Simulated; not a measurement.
# Ti4O6, PBE: a self-consistent calculation at fixed positions

Program: an electronic-structure code (development build), plane waves with its own PAW datasets. The cell is strained, with displaced atoms. It was generated, and needn't be a real material.

## Input

Lengths are in Å, energies in eV and positions fractional. Keys for the starting density, mixing and convergence are left out.

```yaml
crystal:
  lattice:
    - [5.32503203, -0.04589064, 0.04868194]
    - [2.87504777, 4.63720143, -0.13217672]
    - [2.93799238, 1.47512069, 4.40428097]
  atoms:
    - { symbol: Ti, position: [0.12946115, 0.10673481, 0.08685631] }
    - { symbol: Ti, position: [0.40556565, 0.39712782, 0.40281183] }
    - { symbol: Ti, position: [0.89529636, 0.89189241, 0.87610015] }
    - { symbol: Ti, position: [0.57320044, 0.62335922, 0.60630429] }
    - { symbol: O, position: [0.72590915, 0.807022, 0.23705127] }
    - { symbol: O, position: [0.21368095, 0.74613857, 0.79488326] }
    - { symbol: O, position: [0.79473147, 0.23963541, 0.71808165] }
    - { symbol: O, position: [0.29267521, 0.2146192, 0.73705755] }
    - { symbol: O, position: [0.7565392, 0.2946925, 0.19394093] }
    - { symbol: O, position: [0.17012472, 0.77393096, 0.27741227] }
kpoints:
  mp_grid: { grid: [4, 4, 4], shift: [0.0, 0.5, 0.5] }
magnetization:
  spin_polarized: false
scf:
  occupations: { method: gaussian, width: 0.0251 }
  lower_state_search: "off"
hamiltonian:
  pseudopotentials: { kind: paw }
  xc: pbe
basis:
  ecutwfc: 420
```

## Result

- Free energy: -13392.3840 eV per cell, -1339.2384 eV per atom (its zero depends on the PAW datasets)
- Energy extrapolated to zero smearing: -13392.3840 eV per cell
- Valence electrons: 84
- k-points at the start of the run: 32
- Spin: not polarised

Electrons near each atom are the smooth valence density's integral over a sphere (radii in Å: Ti 1.40, O 0.95). The spheres may overlap, only waves up to 11 Å⁻¹ are summed, and the values aren't ionic charges.

| Atom | Electrons |
|---|---|
| Ti 1 | 14.92 |
| Ti 2 | 14.50 |
| Ti 3 | 16.03 |
| Ti 4 | 13.75 |
| O 5 | 6.06 |
| O 6 | 6.79 |
| O 7 | 6.05 |
| O 8 | 6.32 |
| O 9 | 6.25 |
| O 10 | 6.07 |

Long-wave Fourier components of the smooth valence density, as its integral over the cell times exp(-iG·r), in electrons:

| h k l | d, Å | Re | Im |
|---|---|---|---|
| 1 1 1 | 4.465 | -1.13 | -0.44 |
| 0 1 0 | 4.461 | 3.03 | 0.90 |
| 0 0 1 | 4.426 | 0.95 | 2.13 |
| 1 0 0 | 4.205 | 0.95 | -1.26 |
| 1 0 1 | 3.878 | 19.8 | 0.73 |
| 1 1 0 | 3.785 | 17.8 | 1.44 |
| 0 1 1 | 3.734 | 17.2 | 0.92 |
| 0 1 -1 | 2.764 | 18.5 | -1.60 |
| 1 1 2 | 2.746 | -31.2 | -2.14 |
| 1 2 1 | 2.729 | -31.6 | 2.77 |
| 2 1 1 | 2.657 | -29.4 | 0.28 |
| 1 -1 0 | 2.637 | 18.3 | -2.20 |
| 1 0 -1 | 2.593 | 17.4 | 0.08 |
| 1 0 2 | 2.367 | 2.14 | -0.02 |

This state isn't known to be the ground state.
